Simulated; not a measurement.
# Rh2Os2, r2SCAN: a self-consistent calculation at fixed positions

Program: an electronic-structure code (development build), plane waves with its own PAW datasets. The cell is a known structure type with other elements put in, at an estimated volume. It was generated, and needn't be a real material.

## Input

Lengths are in Å, energies in eV and positions fractional. Keys for the starting density, mixing and convergence are left out.

```yaml
crystal:
  lattice:
    - [4.24685297, 0.0, 0.0]
    - [0.0, 2.63282035, 0.0]
    - [0.0, 0.0, 4.58931055]
  atoms:
    - { symbol: Rh, position: [0.25, 0.5, 0.667] }
    - { symbol: Rh, position: [0.75, 0.5, 0.333] }
    - { symbol: Os, position: [0.25, 0.0, 0.167] }
    - { symbol: Os, position: [0.75, 0.0, 0.833] }
kpoints:
  mp_grid: { grid: [4, 7, 4], shift: [0.5, 0.5, 0.0] }
magnetization:
  spin_polarized: false
scf:
  occupations: { method: methfessel_paxton, width: 0.0176 }
  lower_state_search: "off"
hamiltonian:
  pseudopotentials: { kind: paw }
  xc: r2scan
basis:
  ecutwfc: 500
```

## Result

- Free energy: -35625.0988 eV per cell, -8906.2747 eV per atom (its zero depends on the PAW datasets)
- Energy extrapolated to zero smearing: -35625.0987 eV per cell
- Valence electrons: 66
- k-points at the start of the run: 24
- Spin: not polarised

Electrons near each atom are the smooth valence density's integral over a sphere (radii in Å: Rh 1.40, Os 1.40). The spheres may overlap, only waves up to 11 Å⁻¹ are summed, and the values aren't ionic charges.

| Atom | Electrons |
|---|---|
| Rh 1 | 16.91 |
| Rh 2 | 16.91 |
| Os 3 | 15.33 |
| Os 4 | 15.33 |

Long-wave Fourier components of the smooth valence density, as its integral over the cell times exp(-iG·r), in electrons:

| h k l | d, Å | Re | Im |
|---|---|---|---|
| 0 0 1 | 4.589 | -1.39 | 0.00 |
| 1 0 1 | 3.117 | 2.78 | 0.00 |
| 1 0 -1 | 3.117 | -2.78 | 0.00 |
| 0 1 0 | 2.633 | -3.26 | 0.00 |
| 0 0 2 | 2.295 | -14.6 | 0.00 |
| 0 1 1 | 2.284 | 14.4 | 0.00 |
| 0 1 -1 | 2.284 | 14.4 | 0.00 |
| 2 0 0 | 2.123 | -25.8 | 0.00 |
| 1 0 2 | 2.019 | -20.5 | 0.00 |
| 1 0 -2 | 2.019 | 20.5 | 0.00 |
| 1 1 1 | 2.011 | -20.5 | 0.00 |
| 1 1 -1 | 2.011 | 20.5 | 0.00 |
| 1 -1 1 | 2.011 | -20.5 | 0.00 |
| 1 -1 -1 | 2.011 | 20.5 | 0.00 |

This state isn't known to be the ground state.
